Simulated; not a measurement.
# Al2Sn2K3NGeCa3, r2SCAN: a self-consistent calculation at fixed positions

Program: an electronic-structure code (development build), plane waves with its own PAW datasets. The cell is a stack of two films. It was generated, and needn't be a real material.

## Input

Lengths are in Å, energies in eV and positions fractional. Keys for the starting density, mixing and convergence are left out.

```yaml
crystal:
  lattice:
    - [4.829019, -0.003274, 0.005789]
    - [-0.003065, 4.555512, -0.025822]
    - [0.01833, -0.087312, 15.408995]
  atoms:
    - { symbol: Al, position: [0.834827, 0.716715, 0.247224] }
    - { symbol: Al, position: [0.829187, 0.731028, 0.422026] }
    - { symbol: Sn, position: [0.798328, 0.198193, 0.15121] }
    - { symbol: Sn, position: [0.843271, 0.225058, 0.518988] }
    - { symbol: K, position: [0.319196, 0.232866, 0.33289] }
    - { symbol: K, position: [0.329256, 0.750148, 0.582278] }
    - { symbol: K, position: [0.343168, 0.731863, 0.093569] }
    - { symbol: "N", position: [0.177552, 0.166187, 0.777594] }
    - { symbol: Ge, position: [0.672847, 0.660956, 0.928357] }
    - { symbol: Ca, position: [0.146156, 0.650863, 0.78371] }
    - { symbol: Ca, position: [0.153073, 0.147212, 0.922102] }
    - { symbol: Ca, position: [0.684868, 0.14588, 0.77378] }
kpoints:
  mp_grid: { grid: [4, 4, 2], shift: [0.0, 0.5, 0.0] }
magnetization:
  spin_polarized: false
scf:
  occupations: { method: methfessel_paxton, width: 0.0392 }
  lower_state_search: "off"
hamiltonian:
  pseudopotentials: { kind: paw }
  xc: r2scan
basis:
  ecutwfc: 500
```

## Result

- Free energy: -27940.2259 eV per cell, -2328.3522 eV per atom (its zero depends on the PAW datasets)
- Energy extrapolated to zero smearing: -27940.2254 eV per cell
- Valence electrons: 110
- k-points at the start of the run: 16
- Spin: not polarised

Electrons near each atom are the smooth valence density's integral over a sphere (radii in Å: Al 1.40, Sn 1.40, K 1.40, N 1.02, Ge 1.40, Ca 1.40). The spheres may overlap, only waves up to 11 Å⁻¹ are summed, and the values aren't ionic charges.

| Atom | Electrons |
|---|---|
| Al 1 | 1.96 |
| Al 2 | 1.94 |
| Sn 3 | 12.29 |
| Sn 4 | 12.29 |
| K 5 | 7.86 |
| K 6 | 7.87 |
| K 7 | 7.91 |
| N 8 | 4.83 |
| Ge 9 | 12.78 |
| Ca 10 | 8.69 |
| Ca 11 | 8.55 |
| Ca 12 | 8.53 |

Long-wave Fourier components of the smooth valence density, as its integral over the cell times exp(-iG·r), in electrons:

| h k l | d, Å | Re | Im |
|---|---|---|---|
| 0 0 1 | 15.408 | 12.6 | 12.8 |
| 0 0 2 | 7.704 | 2.35 | 5.17 |
| 0 0 3 | 5.136 | -23.4 | 3.30 |
| 1 0 0 | 4.829 | 3.53 | 5.99 |
| 1 0 1 | 4.611 | 1.25 | 5.54 |
| 1 0 -1 | 4.605 | -9.26 | -0.41 |
| 0 1 0 | 4.555 | 5.30 | -11.2 |
| 0 1 -1 | 4.382 | 5.86 | 10.6 |
| 0 1 1 | 4.355 | -10.1 | 9.42 |
| 1 0 2 | 4.096 | 2.88 | 8.96 |
| 1 0 -2 | 4.087 | -5.79 | 8.05 |
| 0 1 -2 | 3.941 | -5.42 | 11.4 |
| 0 1 2 | 3.902 | -2.16 | 4.94 |
| 0 0 4 | 3.852 | -0.40 | -7.20 |

This state isn't known to be the ground state.
